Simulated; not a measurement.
# RbCd4As3, PBE: a self-consistent calculation at fixed positions

Program: an electronic-structure code (development build), plane waves with its own PAW datasets. The cell is strained, with displaced atoms. It was generated, and needn't be a real material.

## Input

Lengths are in Å, energies in eV and positions fractional. Keys for the starting density, mixing and convergence are left out.

```yaml
crystal:
  lattice:
    - [4.433417, -0.08997, 0.003644]
    - [-2.294624, 3.689168, 0.086983]
    - [-2.232652, 1.541901, 11.936414]
  atoms:
    - { symbol: Rb, position: [0.512117, 0.497312, 0.504008] }
    - { symbol: Cd, position: [0.061859, 0.893755, 0.254949] }
    - { symbol: Cd, position: [0.894929, 0.097859, 0.742309] }
    - { symbol: Cd, position: [0.300325, 0.701047, 0.904365] }
    - { symbol: Cd, position: [0.688914, 0.308623, 0.105121] }
    - { symbol: As, position: [0.214988, 0.767541, 0.69279] }
    - { symbol: As, position: [0.776969, 0.208175, 0.31398] }
    - { symbol: As, position: [0.00484, 0.003722, 0.015736] }
kpoints:
  mp_grid: { grid: [5, 5, 2], shift: [0.5, 0.5, 0.0] }
magnetization:
  spin_polarized: false
scf:
  occupations: { method: methfessel_paxton, width: 0.0453 }
  lower_state_search: "off"
hamiltonian:
  pseudopotentials: { kind: paw }
  xc: pbe
basis:
  ecutwfc: 420
```

## Result

- Free energy: -50854.2894 eV per cell, -6356.7862 eV per atom (its zero depends on the PAW datasets)
- Energy extrapolated to zero smearing: -50854.2894 eV per cell
- Valence electrons: 134
- k-points at the start of the run: 26
- Spin: not polarised

Electrons near each atom are the smooth valence density's integral over a sphere (radii in Å: Rb 1.40, Cd 1.40, As 1.40). The spheres may overlap, only waves up to 11 Å⁻¹ are summed, and the values aren't ionic charges.

| Atom | Electrons |
|---|---|
| Rb 1 | 7.51 |
| Cd 2 | 18.91 |
| Cd 3 | 18.91 |
| Cd 4 | 18.78 |
| Cd 5 | 18.89 |
| As 6 | 14.30 |
| As 7 | 14.28 |
| As 8 | 14.17 |

Long-wave Fourier components of the smooth valence density, as its integral over the cell times exp(-iG·r), in electrons:

| h k l | d, Å | Re | Im |
|---|---|---|---|
| 0 0 1 | 11.898 | 25.0 | -1.97 |
| 0 0 2 | 5.949 | -24.0 | -3.38 |
| 0 0 3 | 3.966 | 21.2 | -3.41 |
| 1 -1 -1 | 3.844 | 26.2 | 3.49 |
| 1 -1 0 | 3.752 | -16.2 | 0.32 |
| 1 0 0 | 3.707 | 26.2 | 3.36 |
| 1 0 -1 | 3.618 | -16.8 | -0.33 |
| 0 1 0 | 3.603 | 24.4 | 0.90 |
| 0 1 1 | 3.599 | -13.5 | -0.56 |
| 1 -1 -2 | 3.570 | 34.0 | 1.82 |
| 1 0 1 | 3.464 | 27.0 | -4.07 |
| 1 -1 1 | 3.361 | -34.5 | -5.81 |
| 0 1 -1 | 3.314 | 23.7 | 2.46 |
| 0 1 2 | 3.307 | -35.1 | -0.30 |

This state isn't known to be the ground state.
